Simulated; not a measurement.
# Pb2Ag2Br2O2Hg, PBE: a self-consistent calculation at fixed positions

Program: an electronic-structure code (development build), plane waves with its own PAW datasets. The cell is a crystal's, with a point defect. It was generated, and needn't be a real material.

## Input

Lengths are in Å, energies in eV and positions fractional. Keys for the starting density, mixing and convergence are left out.

```yaml
crystal:
  lattice:
    - [4.09478, 0.006142, -0.002171]
    - [0.006142, 4.112782, 0.001189]
    - [-0.006037, 0.003306, 11.34686]
  atoms:
    - { symbol: Pb, position: [0.237946, 0.278068, 0.900604] }
    - { symbol: Pb, position: [0.726389, 0.786113, 0.096119] }
    - { symbol: Ag, position: [0.253581, 0.298883, 0.326655] }
    - { symbol: Ag, position: [0.710153, 0.688546, 0.647857] }
    - { symbol: Br, position: [0.281641, 0.261968, 0.58435] }
    - { symbol: Br, position: [0.774226, 0.789865, 0.399954] }
    - { symbol: O, position: [0.802055, 0.18373, 0.00649] }
    - { symbol: O, position: [0.231904, 0.77539, 0.01673] }
    - { symbol: Hg, position: [0.10939, 0.281435, 0.121277] }
kpoints:
  mp_grid: { grid: [5, 5, 2], shift: [0.5, 0.5, 0.5] }
magnetization:
  spin_polarized: false
scf:
  occupations: { method: fermi_dirac }
  lower_state_search: "off"
hamiltonian:
  pseudopotentials: { kind: paw }
  xc: pbe
basis:
  ecutwfc: 420
```

## Result

- Free energy: -59500.9467 eV per cell, -6611.2163 eV per atom (its zero depends on the PAW datasets)
- Energy extrapolated to zero smearing: -59500.9283 eV per cell
- Valence electrons: 112
- k-points at the start of the run: 25
- Spin: not polarised

Electrons near each atom are the smooth valence density's integral over a sphere (radii in Å: Pb 1.40, Ag 1.40, Br 1.40, O 0.95, Hg 1.40). The spheres may overlap, only waves up to 11 Å⁻¹ are summed, and the values aren't ionic charges.

| Atom | Electrons |
|---|---|
| Pb 1 | 12.06 |
| Pb 2 | 12.49 |
| Ag 3 | 18.05 |
| Ag 4 | 17.86 |
| Br 5 | 6.04 |
| Br 6 | 6.05 |
| O 7 | 5.94 |
| O 8 | 5.70 |
| Hg 9 | 19.46 |

Long-wave Fourier components of the smooth valence density, as its integral over the cell times exp(-iG·r), in electrons:

| h k l | d, Å | Re | Im |
|---|---|---|---|
| 0 0 1 | 11.347 | 16.7 | -16.2 |
| 0 0 2 | 5.673 | 9.38 | -20.6 |
| 0 1 0 | 4.113 | -9.16 | -15.2 |
| 1 0 0 | 4.095 | 8.99 | -10.5 |
| 0 1 1 | 3.867 | -12.1 | -13.0 |
| 0 1 -1 | 3.866 | 23.9 | -9.97 |
| 1 0 -1 | 3.853 | 28.5 | 1.67 |
| 1 0 1 | 3.850 | -3.77 | -18.8 |
| 0 0 3 | 3.782 | 24.6 | -6.21 |
| 0 1 2 | 3.331 | 25.9 | 5.15 |
| 0 1 -2 | 3.329 | -12.4 | 1.38 |
| 1 0 -2 | 3.322 | -20.5 | 8.17 |
| 1 0 2 | 3.319 | 27.0 | -1.54 |
| 1 1 0 | 2.906 | -41.7 | -7.79 |

This state isn't known to be the ground state.
